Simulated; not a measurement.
# B6Ni3Er2, a composed functional: a self-consistent calculation at fixed positions

Program: an electronic-structure code (development build), plane waves with its own PAW datasets. The cell is strained, with displaced atoms. It was generated, and needn't be a real material.

## Input

Lengths are in Å, energies in eV and positions fractional. Keys for the starting density, mixing and convergence are left out.

```yaml
crystal:
  lattice:
    - [3.878873, 4.32572, 0.002412]
    - [3.889101, -4.334846, 0.005201]
    - [-0.003423, 0.001119, -3.453949]
  atoms:
    - { symbol: B, position: [0.343492, 0.330896, 0.490063] }
    - { symbol: B, position: [0.688602, 0.655434, 0.480204] }
    - { symbol: Ni, position: [0.011648, 0.024297, 0.433444] }
    - { symbol: B, position: [0.392967, 0.072347, 0.559136] }
    - { symbol: B, position: [0.620849, 0.911183, 0.473452] }
    - { symbol: B, position: [0.082088, 0.378573, 0.445601] }
    - { symbol: B, position: [0.916985, 0.591292, 0.488726] }
    - { symbol: Ni, position: [0.238945, 0.209948, 0.928322] }
    - { symbol: Ni, position: [0.793789, 0.804306, 0.981836] }
    - { symbol: Er, position: [0.262829, 0.738386, 0.94438] }
    - { symbol: Er, position: [0.718083, 0.280743, 0.061533] }
kpoints:
  mp_grid: { grid: [3, 3, 5], shift: [0.5, 0.5, 0.5] }
magnetization:
  spin_polarized: false
scf:
  occupations: { method: fermi_dirac }
  lower_state_search: "off"
hamiltonian:
  pseudopotentials: { kind: paw }
  xc:
    exchange: { pbe: { weight: 1.0, kappa: 0.61, mu: 0.2702 } }
    correlation: pbe
basis:
  ecutwfc: 420
```

## Result

- Free energy: -42787.8347 eV per cell, -3889.8032 eV per atom (its zero depends on the PAW datasets)
- Energy extrapolated to zero smearing: -42787.2793 eV per cell
- Valence electrons: 116
- k-points at the start of the run: 23
- Spin: not polarised

Electrons near each atom are the smooth valence density's integral over a sphere (radii in Å: B 1.15, Ni 1.38, Er 1.40). The spheres may overlap, only waves up to 11 Å⁻¹ are summed, and the values aren't ionic charges.

| Atom | Electrons |
|---|---|
| B 1 | 3.75 |
| B 2 | 3.72 |
| Ni 3 | 18.14 |
| B 4 | 3.61 |
| B 5 | 3.31 |
| B 6 | 3.42 |
| B 7 | 3.55 |
| Ni 8 | 18.81 |
| Ni 9 | 18.38 |
| Er 10 | 20.15 |
| Er 11 | 20.23 |

Long-wave Fourier components of the smooth valence density, as its integral over the cell times exp(-iG·r), in electrons:

| h k l | d, Å | Re | Im |
|---|---|---|---|
| 0 1 0 | 5.790 | 18.8 | -2.91 |
| 1 0 0 | 5.776 | 15.1 | -1.69 |
| 1 -1 0 | 4.330 | 13.9 | -4.98 |
| 1 1 0 | 3.884 | 12.0 | 0.26 |
| 0 0 1 | 3.454 | 33.6 | 0.84 |
| 0 1 -1 | 2.969 | -0.14 | 5.10 |
| 1 0 -1 | 2.966 | -25.4 | 5.55 |
| 0 1 1 | 2.964 | -13.6 | 1.36 |
| 1 0 1 | 2.963 | 4.15 | -3.67 |
| 0 2 0 | 2.895 | -35.7 | 1.36 |
| 2 0 0 | 2.888 | -38.2 | 0.28 |
| 1 -2 0 | 2.708 | 32.0 | 5.11 |
| 2 -1 0 | 2.704 | 23.3 | 2.21 |
| 1 -1 1 | 2.701 | -12.8 | -3.11 |

This state isn't known to be the ground state.
